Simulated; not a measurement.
# Au2Be4, r2SCAN: a self-consistent calculation at fixed positions

Program: an electronic-structure code (development build), plane waves with its own PAW datasets. The cell is a known structure type with other elements put in, then strained and with its atoms displaced. It was generated, and needn't be a real material.

## Input

Lengths are in Å, energies in eV and positions fractional. Keys for the starting density, mixing and convergence are left out.

```yaml
crystal:
  lattice:
    - [0.017248, 2.976236, 3.022506]
    - [3.04735, -0.02575, 3.065505]
    - [3.013237, 2.985121, 0.008363]
  atoms:
    - { symbol: Au, position: [0.020851, 0.944259, 0.030539] }
    - { symbol: Au, position: [0.209196, 0.2799, 0.21848] }
    - { symbol: Be, position: [0.621947, 0.686821, 0.623709] }
    - { symbol: Be, position: [0.067064, 0.672422, 0.650101] }
    - { symbol: Be, position: [0.589334, 0.622317, 0.1725] }
    - { symbol: Be, position: [0.602916, 0.132949, 0.642294] }
kpoints:
  mp_grid: { grid: [5, 5, 5], shift: [0.5, 0.0, 0.5] }
magnetization:
  spin_polarized: false
scf:
  occupations: { method: fermi_dirac }
  lower_state_search: "off"
hamiltonian:
  pseudopotentials: { kind: paw }
  xc: r2scan
basis:
  ecutwfc: 500
```

## Result

- Free energy: -26698.1410 eV per cell, -4449.6902 eV per atom (its zero depends on the PAW datasets)
- Energy extrapolated to zero smearing: -26698.1254 eV per cell
- Valence electrons: 46
- k-points at the start of the run: 63
- Spin: not polarised

Electrons near each atom are the smooth valence density's integral over a sphere (radii in Å: Au 1.40, Be 1.31). The spheres may overlap, only waves up to 11 Å⁻¹ are summed, and the values aren't ionic charges.

| Atom | Electrons |
|---|---|
| Au 1 | 18.63 |
| Au 2 | 18.57 |
| Be 3 | 2.80 |
| Be 4 | 2.91 |
| Be 5 | 2.78 |
| Be 6 | 2.72 |

Long-wave Fourier components of the smooth valence density, as its integral over the cell times exp(-iG·r), in electrons:

| h k l | d, Å | Re | Im |
|---|---|---|---|
| 0 1 0 | 3.525 | 9.16 | -6.83 |
| 1 1 1 | 3.485 | 8.48 | 11.6 |
| 0 0 1 | 3.472 | 14.2 | -14.1 |
| 1 0 0 | 3.459 | 15.0 | -13.1 |
| 1 1 0 | 3.039 | -0.49 | 1.84 |
| 0 1 1 | 3.021 | -0.45 | 1.82 |
| 1 0 1 | 2.993 | 0.50 | -8.87 |
| 1 2 1 | 2.161 | 15.5 | 3.61 |
| 0 1 -1 | 2.145 | 14.1 | 0.92 |
| 1 -1 0 | 2.132 | 14.0 | -0.27 |
| 1 0 -1 | 2.125 | 15.6 | 0.79 |
| 1 1 2 | 2.121 | 14.6 | 2.27 |
| 2 1 1 | 2.121 | 14.5 | 3.13 |
| 1 2 0 | 1.845 | 5.76 | 9.24 |

This state isn't known to be the ground state.
